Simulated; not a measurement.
# Rb2I6Pt, LDA: a self-consistent calculation at fixed positions

Program: an electronic-structure code (development build), plane waves with its own PAW datasets. The cell matches entry 7222602 of the Crystallography Open Database, at 1.028 times its volume per atom.

## Input

Lengths are in Å, energies in eV and positions fractional. Keys for the starting density, mixing and convergence are left out.

```yaml
crystal:
  lattice:
    - [0.0, 5.660792, 5.660792]
    - [5.660792, 0.0, 5.660792]
    - [5.660792, 5.660792, 0.0]
  atoms:
    - { symbol: Rb, position: [0.25, 0.25, 0.25] }
    - { symbol: Rb, position: [0.75, 0.75, 0.75] }
    - { symbol: I, position: [0.2392, 0.2392, 0.7608] }
    - { symbol: I, position: [0.7608, 0.7608, 0.2392] }
    - { symbol: I, position: [0.7608, 0.2392, 0.2392] }
    - { symbol: I, position: [0.2392, 0.7608, 0.7608] }
    - { symbol: I, position: [0.2392, 0.7608, 0.2392] }
    - { symbol: I, position: [0.7608, 0.2392, 0.7608] }
    - { symbol: Pt, position: [0.0, 0.0, 0.0] }
kpoints:
  mp_grid: { grid: [3, 3, 3], shift: [0.0, 0.0, 0.0] }
magnetization:
  spin_polarized: false
scf:
  occupations: { method: fermi_dirac }
  lower_state_search: "off"
hamiltonian:
  pseudopotentials: { kind: paw }
  xc: lda
basis:
  ecutwfc: 420
```

## Result

- Free energy: -62728.4439 eV per cell, -6969.8271 eV per atom (its zero depends on the PAW datasets)
- Energy extrapolated to zero smearing: -62728.4279 eV per cell
- Valence electrons: 138
- k-points at the start of the run: 4
- Spin: not polarised

Electrons near each atom are the smooth valence density's integral over a sphere (radii in Å: Rb 1.40, I 1.40, Pt 1.40). The spheres may overlap, only waves up to 11 Å⁻¹ are summed, and the values aren't ionic charges.

| Atom | Electrons |
|---|---|
| Rb 1 | 7.43 |
| Rb 2 | 7.43 |
| I 3 | 15.08 |
| I 4 | 15.08 |
| I 5 | 15.08 |
| I 6 | 15.08 |
| I 7 | 15.08 |
| I 8 | 15.08 |
| Pt 9 | 16.92 |

Long-wave Fourier components of the smooth valence density, as its integral over the cell times exp(-iG·r), in electrons:

| h k l | d, Å | Re | Im |
|---|---|---|---|
| 0 0 1 | 6.537 | 22.1 | 0.00 |
| 0 1 0 | 6.537 | 22.1 | 0.00 |
| 1 0 0 | 6.537 | 22.1 | 0.00 |
| 1 1 1 | 6.537 | 22.1 | 0.00 |
| 0 1 1 | 5.661 | 30.6 | 0.00 |
| 1 0 1 | 5.661 | 30.6 | 0.00 |
| 1 1 0 | 5.661 | 30.6 | 0.00 |
| 0 1 -1 | 4.003 | -0.22 | 0.00 |
| 1 0 -1 | 4.003 | -0.22 | 0.00 |
| 1 1 2 | 4.003 | -0.22 | 0.00 |
| 1 2 1 | 4.003 | -0.22 | 0.00 |
| 1 -1 0 | 4.003 | -0.22 | 0.00 |
| 2 1 1 | 4.003 | -0.22 | 0.00 |
| 0 1 2 | 3.414 | 10.5 | 0.00 |

This state isn't known to be the ground state.
